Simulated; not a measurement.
# Sb5Na5F30, PBEsol: a self-consistent calculation at fixed positions

Program: an electronic-structure code (development build), plane waves with its own PAW datasets. The cell is a slab in vacuum. It was generated, and needn't be a real material.

## Input

Lengths are in Å, energies in eV and positions fractional. Keys for the starting density, mixing and convergence are left out.

```yaml
crystal:
  lattice:
    - [5.664937, 0.0, 0.0]
    - [2.832182, 4.864701, 0.0]
    - [0.0, 0.0, 38.97215878]
  atoms:
    - { symbol: Sb, position: [0.243494, 0.208505, 0.2781901] }
    - { symbol: Sb, position: [0.5288, 0.546569, 0.39754226] }
    - { symbol: Sb, position: [0.859243, 0.892211, 0.51336945] }
    - { symbol: Sb, position: [0.197319, 0.225483, 0.63310533] }
    - { symbol: Sb, position: [0.511044, 0.570398, 0.75212882] }
    - { symbol: Na, position: [0.562821, 0.518954, 0.21810442] }
    - { symbol: Na, position: [0.84841, 0.904125, 0.33326933] }
    - { symbol: Na, position: [0.207293, 0.221189, 0.45193211] }
    - { symbol: Na, position: [0.524863, 0.554749, 0.57557012] }
    - { symbol: Na, position: [0.826843, 0.885527, 0.69641526] }
    - { symbol: F, position: [0.919229, 0.380901, 0.25370424] }
    - { symbol: F, position: [0.220937, 0.688371, 0.3695495] }
    - { symbol: F, position: [0.53594, 0.08553, 0.48730022] }
    - { symbol: F, position: [0.870486, 0.378371, 0.60895553] }
    - { symbol: F, position: [0.224567, 0.688779, 0.72546799] }
    - { symbol: F, position: [0.045122, 0.062348, 0.30174337] }
    - { symbol: F, position: [0.344652, 0.434106, 0.42172] }
    - { symbol: F, position: [0.74868, 0.687428, 0.53984869] }
    - { symbol: F, position: [0.021662, 0.098279, 0.66196496] }
    - { symbol: F, position: [0.36862, 0.450062, 0.78189558] }
    - { symbol: F, position: [0.520681, 0.045827, 0.30062179] }
    - { symbol: F, position: [0.795554, 0.409208, 0.42547505] }
    - { symbol: F, position: [0.153014, 0.736094, 0.54107874] }
    - { symbol: F, position: [0.498252, 0.072523, 0.65963388] }
    - { symbol: F, position: [0.837123, 0.399604, 0.77902794] }
    - { symbol: F, position: [0.352851, 0.347574, 0.25014228] }
    - { symbol: F, position: [0.670649, 0.736383, 0.36741808] }
    - { symbol: F, position: [0.991668, 0.062277, 0.48626902] }
    - { symbol: F, position: [0.319097, 0.383925, 0.6031956] }
    - { symbol: F, position: [0.664196, 0.705404, 0.72664791] }
    - { symbol: F, position: [0.044393, 0.52077, 0.30247712] }
    - { symbol: F, position: [0.371041, 0.855071, 0.4208367] }
    - { symbol: F, position: [0.685041, 0.185689, 0.54078622] }
    - { symbol: F, position: [0.046915, 0.542961, 0.65764296] }
    - { symbol: F, position: [0.336265, 0.873117, 0.77855137] }
    - { symbol: F, position: [0.365556, 0.898151, 0.24772492] }
    - { symbol: F, position: [0.669245, 0.238588, 0.36945829] }
    - { symbol: F, position: [0.013798, 0.583653, 0.48932564] }
    - { symbol: F, position: [0.32609, 0.937723, 0.60799664] }
    - { symbol: F, position: [0.660628, 0.243983, 0.72550578] }
kpoints:
  mp_grid: { grid: [4, 4, 1], shift: [0.0, 0.0, 0.0] }
magnetization:
  spin_polarized: false
scf:
  occupations: { method: methfessel_paxton, width: 0.025 }
  lower_state_search: "off"
hamiltonian:
  pseudopotentials: { kind: paw }
  xc: pbesol
efield:
  axis: 3
  dipole_correction: true
basis:
  ecutwfc: 420
```

## Result

- Free energy: -63435.9226 eV per cell, -1585.8981 eV per atom (its zero depends on the PAW datasets)
- Energy extrapolated to zero smearing: -63435.9214 eV per cell
- Valence electrons: 330
- k-points at the start of the run: 10
- Spin: not polarised

Electrons near each atom are the smooth valence density's integral over a sphere (radii in Å: Sb 1.40, Na 1.40, F 0.96). The spheres may overlap, only waves up to 11 Å⁻¹ are summed, and the values aren't ionic charges.

| Atom | Electrons |
|---|---|
| Sb 1 | 16.37 |
| Sb 2 | 15.67 |
| Sb 3 | 15.36 |
| Sb 4 | 15.62 |
| Sb 5 | 15.83 |
| Na 6 | 8.29 |
| Na 7 | 8.66 |
| Na 8 | 8.57 |
| Na 9 | 8.52 |
| Na 10 | 8.61 |
| F 11 | 6.80 |
| F 12 | 6.77 |
| F 13 | 6.77 |
| F 14 | 6.79 |
| F 15 | 6.85 |
| F 16 | 6.75 |
| F 17 | 6.87 |
| F 18 | 6.77 |
| F 19 | 6.76 |
| F 20 | 6.80 |
| F 21 | 6.98 |
| F 22 | 6.88 |
| F 23 | 6.81 |
| F 24 | 6.81 |
| F 25 | 6.66 |
| F 26 | 6.97 |
| F 27 | 6.71 |
| F 28 | 6.80 |
| F 29 | 6.82 |
| F 30 | 6.88 |
| F 31 | 6.81 |
| F 32 | 6.85 |
| F 33 | 6.81 |
| F 34 | 6.79 |
| F 35 | 6.74 |
| F 36 | 6.75 |
| F 37 | 6.77 |
| F 38 | 6.83 |
| F 39 | 6.89 |
| F 40 | 6.76 |

Long-wave Fourier components of the smooth valence density, as its integral over the cell times exp(-iG·r), in electrons:

| h k l | d, Å | Re | Im |
|---|---|---|---|
| 0 0 1 | 38.972 | -169 | 6.72 |
| 0 0 2 | 19.486 | -50.4 | 5.11 |
| 0 0 3 | 12.991 | 37.6 | -5.19 |
| 0 0 4 | 9.743 | 45.0 | -8.34 |
| 0 0 5 | 7.794 | -4.19 | -1.62 |
| 0 0 6 | 6.495 | -37.4 | 16.2 |
| 0 0 7 | 5.567 | -13.9 | 7.21 |
| 1 0 0 | 4.896 | -20.9 | -10.7 |
| 1 1 0 | 4.895 | 4.06 | -8.99 |
| 0 0 8 | 4.872 | 45.1 | -35.4 |
| 0 1 0 | 4.865 | -20.4 | -8.54 |
| 1 0 1 | 4.857 | -11.3 | -3.46 |
| 1 0 -1 | 4.857 | 3.06 | -0.38 |
| 1 1 1 | 4.857 | 3.03 | 3.97 |

This state isn't known to be the ground state.
